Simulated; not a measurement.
# Sr2GaO4, Hartree-Fock: a self-consistent calculation at fixed positions

Program: an electronic-structure code (development build), plane waves with its own PAW datasets. The cell is a known structure type with other elements put in, at an estimated volume. It was generated, and needn't be a real material.

## Input

Lengths are in Å, energies in eV and positions fractional. Keys for the starting density, mixing and convergence are left out.

```yaml
crystal:
  lattice:
    - [0.0, 3.92154, 0.0]
    - [3.92154, 0.0, 0.0]
    - [1.96077, 1.96077, -6.433919]
  atoms:
    - { symbol: Sr, position: [0.3538, 0.3538, 0.2924] }
    - { symbol: Sr, position: [0.6462, 0.6462, 0.7076] }
    - { symbol: Ga, position: [0.0, 0.0, 0.0] }
    - { symbol: O, position: [0.5, 0.0, 0.0] }
    - { symbol: O, position: [0.0, 0.5, 0.0] }
    - { symbol: O, position: [0.163, 0.163, 0.674] }
    - { symbol: O, position: [0.837, 0.837, 0.326] }
kpoints:
  mp_grid: { grid: [3, 3, 2], shift: [0, 0, 0] }
magnetization:
  spin_polarized: false
scf:
  occupations: { method: fermi_dirac }
hamiltonian:
  pseudopotentials: { kind: paw }
  xc: hf
basis:
  ecutwfc: 420
```

## Result

The hybrid ran on the mesh above. Its free energy and density were then corrected to a 5×5×3 mesh, by adding the change that a PBE run showed between the two meshes.

- Free energy: -12990.5919 eV per cell, -1855.7988 eV per atom (its zero depends on the PAW datasets)
- Valence electrons: 57
- k-points at the start of the run: 8
- Spin: not polarised

Electrons near each atom are the smooth valence density's integral over a sphere (radii in Å: Sr 1.40, Ga 1.40, O 0.95). The spheres may overlap, only waves up to 11 Å⁻¹ are summed, and the values aren't ionic charges.

| Atom | Electrons |
|---|---|
| Sr 1 | 7.97 |
| Sr 2 | 7.97 |
| Ga 3 | 12.69 |
| O 4 | 5.73 |
| O 5 | 5.73 |
| O 6 | 5.74 |
| O 7 | 5.74 |

Long-wave Fourier components of the smooth valence density, as its integral over the cell times exp(-iG·r), in electrons:

| h k l | d, Å | Re | Im |
|---|---|---|---|
| 0 0 1 | 6.434 | 13.4 | 0.00 |
| 0 1 0 | 3.751 | 8.32 | 0.00 |
| 0 1 1 | 3.751 | 8.32 | 0.00 |
| 1 0 0 | 3.751 | 8.32 | 0.00 |
| 1 0 1 | 3.751 | 8.32 | 0.00 |
| 0 0 2 | 3.217 | 4.27 | 0.00 |
| 0 1 2 | 2.894 | 7.92 | 0.00 |
| 0 1 -1 | 2.894 | 7.92 | 0.00 |
| 1 0 2 | 2.894 | 7.92 | 0.00 |
| 1 0 -1 | 2.894 | 7.92 | 0.00 |
| 1 1 1 | 2.773 | 17.3 | 0.00 |
| 1 -1 0 | 2.773 | 17.3 | 0.00 |
| 1 1 0 | 2.546 | -5.57 | 0.00 |
| 1 1 2 | 2.546 | -5.57 | 0.00 |

This state isn't known to be the ground state.
